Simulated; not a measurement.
# Ir2Zr3Sn3Au, PBE: a self-consistent calculation at fixed positions

Program: an electronic-structure code (development build), plane waves with its own PAW datasets. The cell is a crystal's, with a point defect. It was generated, and needn't be a real material.

## Input

Lengths are in Å, energies in eV and positions fractional. Keys for the starting density, mixing and convergence are left out.

```yaml
crystal:
  lattice:
    - [7.527842, 0.129228, -0.202002]
    - [-3.652007, 6.274138, -0.00031]
    - [-0.101029, -0.058508, 3.793597]
  atoms:
    - { symbol: Ir, position: [0.001032, 0.013247, 0.525523] }
    - { symbol: Zr, position: [0.572664, 0.017051, 0.430824] }
    - { symbol: Zr, position: [0.392712, 0.406522, 0.460427] }
    - { symbol: Zr, position: [0.994812, 0.616382, 0.487147] }
    - { symbol: Sn, position: [0.255983, 0.023978, 0.940813] }
    - { symbol: Sn, position: [0.741184, 0.748487, 0.996243] }
    - { symbol: Sn, position: [0.034547, 0.318138, 0.038997] }
    - { symbol: Ir, position: [0.338972, 0.64863, 0.878629] }
    - { symbol: Au, position: [0.625834, 0.356788, 0.918812] }
kpoints:
  mp_grid: { grid: [3, 3, 5], shift: [0.5, 0.0, 0.0] }
magnetization:
  spin_polarized: false
scf:
  occupations: { method: fermi_dirac }
  lower_state_search: "off"
hamiltonian:
  pseudopotentials: { kind: paw }
  xc: pbe
basis:
  ecutwfc: 420
```

## Result

- Free energy: -67646.9644 eV per cell, -7516.3294 eV per atom (its zero depends on the PAW datasets)
- Energy extrapolated to zero smearing: -67646.8886 eV per cell
- Valence electrons: 131
- k-points at the start of the run: 23
- Spin: not polarised

Electrons near each atom are the smooth valence density's integral over a sphere (radii in Å: Ir 1.40, Zr 1.40, Sn 1.40, Au 1.40). The spheres may overlap, only waves up to 11 Å⁻¹ are summed, and the values aren't ionic charges.

| Atom | Electrons |
|---|---|
| Ir 1 | 16.19 |
| Zr 2 | 9.84 |
| Zr 3 | 10.25 |
| Zr 4 | 9.97 |
| Sn 5 | 12.62 |
| Sn 6 | 12.51 |
| Sn 7 | 12.52 |
| Ir 8 | 16.14 |
| Au 9 | 18.20 |

Long-wave Fourier components of the smooth valence density, as its integral over the cell times exp(-iG·r), in electrons:

| h k l | d, Å | Re | Im |
|---|---|---|---|
| 1 0 0 | 6.562 | -0.93 | -5.03 |
| 1 -1 0 | 6.371 | 11.8 | -3.91 |
| 0 1 0 | 6.334 | -3.52 | -3.06 |
| 0 0 1 | 3.788 | 15.6 | 13.0 |
| 2 -1 0 | 3.758 | 18.8 | 9.94 |
| 1 1 0 | 3.735 | 10.9 | -0.69 |
| 1 -2 0 | 3.630 | 17.0 | -6.02 |
| 1 0 -1 | 3.372 | -16.4 | 6.87 |
| 1 -1 -1 | 3.299 | -8.04 | -2.56 |
| 0 1 -1 | 3.295 | -9.87 | 1.71 |
| 2 0 0 | 3.281 | 8.33 | -5.26 |
| 1 -1 1 | 3.215 | 1.86 | -1.22 |
| 0 1 1 | 3.209 | -16.7 | -5.23 |
| 1 0 1 | 3.197 | -6.45 | -4.32 |

This state isn't known to be the ground state.
